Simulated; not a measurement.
# Cu2Cl4Ca4O4, PBE +U: a self-consistent calculation at fixed positions

Program: an electronic-structure code (development build), plane waves with its own PAW datasets. The cell matches entry 1550295 of the Crystallography Open Database, at 1.041 times its volume per atom.

## Input

Lengths are in Å, energies in eV and positions fractional. Keys for the starting density, mixing and convergence are left out.

```yaml
crystal:
  lattice:
    - [0.0, 3.91972167, 0.0]
    - [1.95986083, -1.95986083, 7.61655224]
    - [-3.91972167, 0.0, 15.23310447]
  atoms:
    - { symbol: Cu, position: [0.25, 0.5, 0.25], spin: 1.0 }
    - { symbol: Cu, position: [0.75, 0.5, 0.75], spin: -1.0 }
    - { symbol: Cl, position: [0.15869, 0.31738, 0.15869] }
    - { symbol: Cl, position: [0.65869, 0.31738, 0.65869] }
    - { symbol: Cl, position: [0.34131, 0.68262, 0.34131] }
    - { symbol: Cl, position: [0.84131, 0.68262, 0.84131] }
    - { symbol: Ca, position: [0.05217, 0.10434, 0.05217] }
    - { symbol: Ca, position: [0.55217, 0.10434, 0.55217] }
    - { symbol: Ca, position: [0.44783, 0.89566, 0.44783] }
    - { symbol: Ca, position: [0.94783, 0.89566, 0.94783] }
    - { symbol: O, position: [0.0, 0.0, 0.5] }
    - { symbol: O, position: [0.5, 0.0, 0.0] }
    - { symbol: O, position: [0.25, 0.5, 0.75] }
    - { symbol: O, position: [0.75, 0.5, 0.25] }
kpoints:
  mp_grid: { grid: [5, 5, 3], shift: [0.0, 0.0, 0.5] }
magnetization:
  spin_polarized: true
scf:
  occupations: { method: fermi_dirac }
hamiltonian:
  pseudopotentials: { kind: paw }
  xc: pbe
  hubbard:
    projectors: all-electron-ortho-atomic
    sites: [{ species: Cu, l: d, u_eff: 3.73 }]
basis:
  ecutwfc: 420
```

## Result

- Free energy: -27122.5058 eV per cell, -1937.3218 eV per atom (its zero depends on the PAW datasets)
- Energy extrapolated to zero smearing: -27122.4875 eV per cell
- Valence electrons: 130
- k-points at the start of the run: 24
- Spin: collinear
- Total spin moment of the cell: about 0.0 μB

Electrons near each atom are the smooth valence density's integral over a sphere (radii in Å: Cu 1.40, Cl 1.28, Ca 1.40, O 0.95). The spheres may overlap, only waves up to 11 Å⁻¹ are summed, and the values aren't ionic charges. The spin moments are the program's own, from other spheres that don't overlap.

| Atom | Electrons | Spin moment, μB |
|---|---|---|
| Cu 1 | 19.12 | 0.23 |
| Cu 2 | 19.12 | -0.23 |
| Cl 3 | 6.24 | 0.00 |
| Cl 4 | 6.24 | 0.00 |
| Cl 5 | 6.24 | 0.00 |
| Cl 6 | 6.24 | 0.00 |
| Ca 7 | 8.42 | 0.00 |
| Ca 8 | 8.42 | 0.00 |
| Ca 9 | 8.42 | 0.00 |
| Ca 10 | 8.42 | 0.00 |
| O 11 | 5.66 | 0.00 |
| O 12 | 5.66 | 0.00 |
| O 13 | 5.66 | -0.04 |
| O 14 | 5.66 | 0.04 |

Long-wave Fourier components of the smooth valence density, as its integral over the cell times exp(-iG·r), in electrons:

| h k l | d, Å | Re | Im |
|---|---|---|---|
| 0 1 2 | 7.617 | 51.7 | 0.00 |
| 0 2 4 | 3.808 | 26.9 | 0.00 |
| 1 0 1 | 3.796 | -18.2 | 0.00 |
| 1 -1 -1 | 3.796 | -18.2 | 0.00 |
| 0 1 0 | 3.796 | -18.2 | 0.00 |
| 0 0 2 | 3.796 | -18.2 | 0.00 |
| 1 1 3 | 3.103 | -23.9 | 0.00 |
| 1 -2 -3 | 3.103 | -23.9 | 0.00 |
| 0 2 2 | 3.103 | -23.9 | 0.00 |
| 0 1 4 | 3.103 | -23.9 | 0.00 |
| 1 0 -1 | 2.772 | 44.3 | 0.00 |
| 1 -1 1 | 2.772 | 44.3 | 0.00 |
| 1 1 1 | 2.605 | 8.57 | 0.00 |
| 1 -2 -1 | 2.605 | 8.57 | 0.00 |

This state isn't known to be the ground state.
